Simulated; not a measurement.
# PtF6Zn, r2SCAN: a self-consistent calculation at fixed positions

Program: an electronic-structure code (development build), plane waves with its own PAW datasets. The cell is a slab in vacuum. It was generated, and needn't be a real material.

## Input

Lengths are in Å, energies in eV and positions fractional. Keys for the starting density, mixing and convergence are left out.

```yaml
crystal:
  lattice:
    - [5.084771, 0.0, 0.0]
    - [2.639723, 4.300077, 0.0]
    - [0.0, 0.0, 20.44947913]
  atoms:
    - { symbol: Pt, position: [0.956506, 0.940114, 0.41565851] }
    - { symbol: F, position: [0.966866, 0.357736, 0.57757584] }
    - { symbol: F, position: [0.538381, 0.955451, 0.58434149] }
    - { symbol: F, position: [0.385623, 0.575924, 0.58059357] }
    - { symbol: F, position: [0.640432, 0.211192, 0.4743332] }
    - { symbol: F, position: [0.033965, 0.634, 0.47812996] }
    - { symbol: F, position: [0.231509, 0.023128, 0.46309694] }
    - { symbol: Zn, position: [0.323051, 0.266403, 0.54476552] }
kpoints:
  mp_grid: { grid: [4, 4, 1], shift: [0.0, 0.0, 0.0] }
magnetization:
  spin_polarized: false
scf:
  occupations: { method: fermi_dirac }
  lower_state_search: "off"
hamiltonian:
  pseudopotentials: { kind: paw }
  xc: r2scan
efield:
  axis: 3
  dipole_correction: true
  amplitude: 0.043
basis:
  ecutwfc: 500
```

## Result

- Free energy: -20708.3280 eV per cell, -2588.5410 eV per atom (its zero depends on the PAW datasets)
- Energy extrapolated to zero smearing: -20708.1755 eV per cell
- Valence electrons: 72
- k-points at the start of the run: 10
- Spin: not polarised

Electrons near each atom are the smooth valence density's integral over a sphere (radii in Å: Pt 1.40, F 0.96, Zn 1.40). The spheres may overlap, only waves up to 11 Å⁻¹ are summed, and the values aren't ionic charges.

| Atom | Electrons |
|---|---|
| Pt 1 | 17.12 |
| F 2 | 6.62 |
| F 3 | 6.75 |
| F 4 | 6.55 |
| F 5 | 6.73 |
| F 6 | 6.72 |
| F 7 | 6.69 |
| Zn 8 | 13.16 |

Long-wave Fourier components of the smooth valence density, as its integral over the cell times exp(-iG·r), in electrons:

| h k l | d, Å | Re | Im |
|---|---|---|---|
| 0 0 1 | 20.450 | -65.5 | 1.00 |
| 0 0 2 | 10.225 | 48.1 | -1.85 |
| 0 0 3 | 6.816 | -25.1 | 2.18 |
| 0 0 4 | 5.112 | 2.67 | -1.49 |
| 1 1 0 | 4.420 | 0.29 | 13.3 |
| 1 0 0 | 4.333 | 7.11 | -8.94 |
| 1 1 1 | 4.320 | 5.43 | -21.7 |
| 1 1 -1 | 4.320 | -4.37 | -3.00 |
| 0 1 0 | 4.300 | 11.8 | -7.06 |
| 1 0 1 | 4.239 | -2.07 | -1.78 |
| 1 0 -1 | 4.239 | -10.0 | 19.4 |
| 0 1 1 | 4.208 | -5.53 | -1.85 |
| 0 1 -1 | 4.208 | -14.7 | 16.5 |
| 0 0 5 | 4.090 | 13.8 | -0.56 |

This state isn't known to be the ground state.
